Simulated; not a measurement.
# W4B4, BLYP +U: a self-consistent calculation at fixed positions

Program: an electronic-structure code (development build), plane waves with its own PAW datasets. The cell matches entry 9008954 of the Crystallography Open Database, at 1.002 times its volume per atom.

## Input

Lengths are in Å, energies in eV and positions fractional. Keys for the starting density, mixing and convergence are left out.

```yaml
crystal:
  lattice:
    - [-1.55849361, 1.55849361, 8.47040027]
    - [1.55849361, -1.55849361, 8.47040027]
    - [1.55849361, 1.55849361, -8.47040027]
  atoms:
    - { symbol: W, position: [0.197, 0.197, 0.0] }
    - { symbol: W, position: [0.947, 0.447, 0.5] }
    - { symbol: W, position: [0.553, 0.053, 0.5] }
    - { symbol: W, position: [0.803, 0.803, 0.0] }
    - { symbol: B, position: [0.352, 0.352, 0.0] }
    - { symbol: B, position: [0.102, 0.602, 0.5] }
    - { symbol: B, position: [0.398, 0.898, 0.5] }
    - { symbol: B, position: [0.648, 0.648, 0.0] }
kpoints:
  mp_grid: { grid: [6, 6, 8], shift: [0.5, 0.5, 0.0] }
magnetization:
  spin_polarized: false
scf:
  occupations: { method: gaussian, width: 0.0128 }
  lower_state_search: "off"
hamiltonian:
  pseudopotentials: { kind: paw }
  xc: blyp
  hubbard:
    projectors: all-electron-ortho-atomic
    sites: [{ species: W, l: d, u_eff: 1.33 }]
basis:
  ecutwfc: 420
```

## Result

- Free energy: -42255.1932 eV per cell, -5281.8992 eV per atom (its zero depends on the PAW datasets)
- Energy extrapolated to zero smearing: -42255.1931 eV per cell
- Valence electrons: 68
- k-points at the start of the run: 87
- Spin: not polarised

Electrons near each atom are the smooth valence density's integral over a sphere (radii in Å: W 1.40, B 1.15). The spheres may overlap, only waves up to 11 Å⁻¹ are summed, and the values aren't ionic charges.

| Atom | Electrons |
|---|---|
| W 1 | 12.90 |
| W 2 | 12.90 |
| W 3 | 12.90 |
| W 4 | 12.90 |
| B 5 | 3.59 |
| B 6 | 3.59 |
| B 7 | 3.59 |
| B 8 | 3.59 |

Eigenvalues of the Hubbard occupation matrices (for one spin):

- W 1 5d: 0.42 0.46 0.52 0.54 0.56
- W 2 5d: 0.42 0.46 0.52 0.54 0.56
- W 3 5d: 0.42 0.46 0.52 0.54 0.56
- W 4 5d: 0.42 0.46 0.52 0.54 0.56

Long-wave Fourier components of the smooth valence density, as its integral over the cell times exp(-iG·r), in electrons:

| h k l | d, Å | Re | Im |
|---|---|---|---|
| 2 2 -2 | 4.235 | 2.54 | 0.00 |
| 0 1 0 | 3.066 | 3.19 | -3.19 |
| 0 1 -1 | 3.066 | 3.19 | 3.19 |
| 1 0 0 | 3.066 | 3.19 | 3.19 |
| 1 0 -1 | 3.066 | 3.19 | -3.19 |
| 2 1 -2 | 2.729 | -8.72 | -8.72 |
| 1 2 -2 | 2.729 | -8.72 | 8.72 |
| 1 2 -1 | 2.729 | -8.72 | -8.72 |
| 2 1 -1 | 2.729 | -8.72 | 8.72 |
| 3 2 -3 | 2.294 | 10.2 | -10.2 |
| 2 3 -3 | 2.294 | 10.2 | 10.2 |
| 2 3 -2 | 2.294 | 10.2 | -10.2 |
| 3 2 -2 | 2.294 | 10.2 | 10.2 |
| 2 0 -1 | 2.133 | -14.7 | 0.00 |

This state isn't known to be the ground state.
